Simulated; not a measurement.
# Tl4O2, a composed functional: a self-consistent calculation at fixed positions

Program: an electronic-structure code (development build), plane waves with its own PAW datasets. The cell is strained, with displaced atoms. It was generated, and needn't be a real material.

## Input

Lengths are in Å, energies in eV and positions fractional. Keys for the starting density, mixing and convergence are left out.

```yaml
crystal:
  lattice:
    - [1.766764, 3.076913, 0.005165]
    - [-1.822025, 3.108818, -0.01024]
    - [0.073684, -2.07242, 12.890649]
  atoms:
    - { symbol: Tl, position: [0.260455, 0.364999, 0.86864] }
    - { symbol: Tl, position: [0.701191, 0.681234, 0.128755] }
    - { symbol: Tl, position: [0.069577, 0.192761, 0.359661] }
    - { symbol: Tl, position: [0.867437, 0.943823, 0.642223] }
    - { symbol: O, position: [0.488747, 0.407634, 0.261035] }
    - { symbol: O, position: [0.591609, 0.573406, 0.750223] }
kpoints:
  mp_grid: { grid: [6, 6, 2], shift: [0.5, 0.0, 0.5] }
magnetization:
  spin_polarized: false
scf:
  occupations: { method: fermi_dirac }
  lower_state_search: "off"
hamiltonian:
  pseudopotentials: { kind: paw }
  xc: { exchange: rpw86, correlation: lda }
basis:
  ecutwfc: 420
```

## Result

- Free energy: -47651.5870 eV per cell, -7941.9312 eV per atom (its zero depends on the PAW datasets)
- Energy extrapolated to zero smearing: -47651.5847 eV per cell
- Valence electrons: 64
- k-points at the start of the run: 36
- Spin: not polarised

Electrons near each atom are the smooth valence density's integral over a sphere (radii in Å: Tl 1.40, O 0.95). The spheres may overlap, only waves up to 11 Å⁻¹ are summed, and the values aren't ionic charges.

| Atom | Electrons |
|---|---|
| Tl 1 | 11.23 |
| Tl 2 | 11.21 |
| Tl 3 | 11.33 |
| Tl 4 | 11.26 |
| O 5 | 5.62 |
| O 6 | 5.60 |

Long-wave Fourier components of the smooth valence density, as its integral over the cell times exp(-iG·r), in electrons:

| h k l | d, Å | Re | Im |
|---|---|---|---|
| 0 0 1 | 12.889 | 0.88 | 0.24 |
| 0 0 2 | 6.444 | -17.2 | 0.88 |
| 0 0 3 | 4.296 | 3.25 | -0.75 |
| 0 0 4 | 3.222 | -19.1 | -1.42 |
| 0 1 0 | 3.116 | -6.57 | -3.58 |
| 0 1 -1 | 3.092 | -7.81 | 2.06 |
| 1 1 -1 | 3.083 | 2.37 | -1.02 |
| 1 0 0 | 3.072 | 0.03 | 4.07 |
| 1 1 0 | 3.053 | -2.19 | -1.37 |
| 1 0 -1 | 3.039 | -9.29 | -2.14 |
| 0 1 1 | 2.969 | -13.5 | 5.14 |
| 1 1 -2 | 2.947 | -8.92 | 3.25 |
| 1 0 1 | 2.940 | -7.56 | -0.68 |
| 0 1 -2 | 2.908 | -13.5 | 7.14 |

This state isn't known to be the ground state.
